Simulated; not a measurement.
# BaTiO3, HSE06: a self-consistent calculation at fixed positions

Program: an electronic-structure code (development build), plane waves with its own PAW datasets. The cell is strained, with displaced atoms. It was generated, and needn't be a real material.

## Input

Lengths are in Å, energies in eV and positions fractional. Keys for the starting density, mixing and convergence are left out.

```yaml
crystal:
  lattice:
    - [3.963189, 0.073889, -0.07422]
    - [0.073889, 3.998162, -0.041672]
    - [-0.074558, -0.041862, 3.856938]
  atoms:
    - { symbol: Ba, position: [0.99891, 0.008276, 0.994322] }
    - { symbol: Ti, position: [0.498964, 0.509579, 0.483872], spin: 1.0 }
    - { symbol: O, position: [0.5123, 0.503738, 0.024506] }
    - { symbol: O, position: [0.500602, 0.998729, 0.53436] }
    - { symbol: O, position: [0.000564, 0.49706, 0.523217] }
kpoints:
  mp_grid: { grid: [3, 3, 3], shift: [0, 0, 0] }
magnetization:
  spin_polarized: true
scf:
  occupations: { method: fermi_dirac }
hamiltonian:
  pseudopotentials: { kind: paw }
  xc: hse06
basis:
  ecutwfc: 420
```

## Result

The hybrid ran on the mesh above. Its free energy and density were then corrected to a 5×5×5 mesh, by adding the change that a PBE run showed between the two meshes.

- Free energy: -10163.2343 eV per cell, -2032.6469 eV per atom (its zero depends on the PAW datasets)
- Valence electrons: 40
- k-points at the start of the run: 14
- Spin: collinear, with every site's spin moment under 0.01 μB

Electrons near each atom are the smooth valence density's integral over a sphere (radii in Å: Ba 1.40, Ti 1.40, O 0.95). The spheres may overlap, only waves up to 11 Å⁻¹ are summed, and the values aren't ionic charges.

| Atom | Electrons |
|---|---|
| Ba 1 | 7.48 |
| Ti 2 | 12.01 |
| O 3 | 5.82 |
| O 4 | 5.77 |
| O 5 | 5.78 |

Long-wave Fourier components of the smooth valence density, as its integral over the cell times exp(-iG·r), in electrons:

| h k l | d, Å | Re | Im |
|---|---|---|---|
| 0 1 0 | 3.995 | -8.46 | 0.32 |
| 1 0 0 | 3.959 | -8.45 | 0.38 |
| 0 0 1 | 3.854 | -8.34 | 0.37 |
| 1 1 0 | 2.865 | 5.51 | -1.05 |
| 1 0 -1 | 2.815 | 5.34 | -0.79 |
| 0 1 -1 | 2.802 | 5.37 | -2.20 |
| 1 -1 0 | 2.762 | 5.21 | 0.54 |
| 0 1 1 | 2.746 | 5.32 | 1.34 |
| 1 0 1 | 2.711 | 5.11 | 1.53 |
| 1 1 -1 | 2.347 | 7.30 | 2.38 |
| 1 -1 -1 | 2.258 | 6.76 | 1.77 |
| 1 1 1 | 2.255 | 6.65 | -2.41 |
| 1 -1 1 | 2.232 | 6.58 | -2.91 |
| 0 2 0 | 1.998 | 14.8 | -0.63 |

This state isn't known to be the ground state. A hybrid can settle in a wrong state on a partly filled d or f shell, so these values are doubtful.
